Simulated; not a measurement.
# Ba2CaMoO6, a composed functional: a self-consistent calculation at fixed positions

Program: an electronic-structure code (development build), plane waves with its own PAW datasets. The cell is disordered. It was generated, and needn't be a real material.

## Input

Lengths are in Å, energies in eV and positions fractional. Keys for the starting density, mixing and convergence are left out.

```yaml
crystal:
  lattice:
    - [5.599794, 0.129687, 1.119308]
    - [-0.547086, 5.825754, 0.228846]
    - [0.323654, -0.187772, 4.997958]
  atoms:
    - { symbol: Ba, position: [0.144784, 0.902347, 0.590067] }
    - { symbol: Ba, position: [0.463341, 0.629564, 0.995382] }
    - { symbol: Ca, position: [0.979328, 0.39098, 0.860008] }
    - { symbol: Mo, position: [0.809391, 0.985098, 0.198826] }
    - { symbol: O, position: [0.909792, 0.432719, 0.415336] }
    - { symbol: O, position: [0.547681, 0.591178, 0.470553] }
    - { symbol: O, position: [0.184635, 0.320633, 0.390574] }
    - { symbol: O, position: [0.668011, 0.364903, 0.281157] }
    - { symbol: O, position: [0.291764, 0.120857, 0.060385] }
    - { symbol: O, position: [0.588836, 0.977538, 0.640792] }
kpoints:
  mp_grid: { grid: [3, 3, 4], shift: [0.5, 0.5, 0.0] }
magnetization:
  spin_polarized: false
scf:
  occupations: { method: fermi_dirac, width: 0.1231 }
  lower_state_search: "off"
hamiltonian:
  pseudopotentials: { kind: paw }
  xc: { exchange: r2scan, correlation: pbesol }
basis:
  ecutwfc: 500
```

## Result

- Free energy: -22154.6610 eV per cell, -2215.4661 eV per atom (its zero depends on the PAW datasets)
- Energy extrapolated to zero smearing: -22154.4306 eV per cell
- Valence electrons: 80
- k-points at the start of the run: 19
- Spin: not polarised

Electrons near each atom are the smooth valence density's integral over a sphere (radii in Å: Ba 1.40, Ca 1.40, Mo 1.40, O 0.95). The spheres may overlap, only waves up to 11 Å⁻¹ are summed, and the values aren't ionic charges.

| Atom | Electrons |
|---|---|
| Ba 1 | 7.46 |
| Ba 2 | 7.48 |
| Ca 3 | 8.58 |
| Mo 4 | 12.28 |
| O 5 | 5.49 |
| O 6 | 5.51 |
| O 7 | 5.50 |
| O 8 | 5.52 |
| O 9 | 5.42 |
| O 10 | 5.52 |

Long-wave Fourier components of the smooth valence density, as its integral over the cell times exp(-iG·r), in electrons:

| h k l | d, Å | Re | Im |
|---|---|---|---|
| 0 1 0 | 5.844 | 0.16 | -6.31 |
| 1 0 0 | 5.508 | 2.12 | 6.54 |
| 0 0 1 | 4.842 | -4.29 | -11.0 |
| 1 0 1 | 4.216 | 8.53 | -1.12 |
| 1 -1 0 | 4.139 | 1.73 | 10.3 |
| 1 1 0 | 3.889 | -1.78 | -9.36 |
| 0 1 1 | 3.751 | -2.74 | -2.04 |
| 0 1 -1 | 3.707 | 9.99 | -1.14 |
| 1 -1 1 | 3.482 | 2.59 | -7.12 |
| 1 1 1 | 3.360 | 5.24 | -4.06 |
| 1 0 -1 | 3.245 | -7.04 | -2.00 |
| 0 2 0 | 2.922 | 15.0 | 10.2 |
| 1 -1 -1 | 2.893 | 1.23 | 10.6 |
| 1 1 -1 | 2.785 | -5.46 | 7.27 |

This state isn't known to be the ground state.
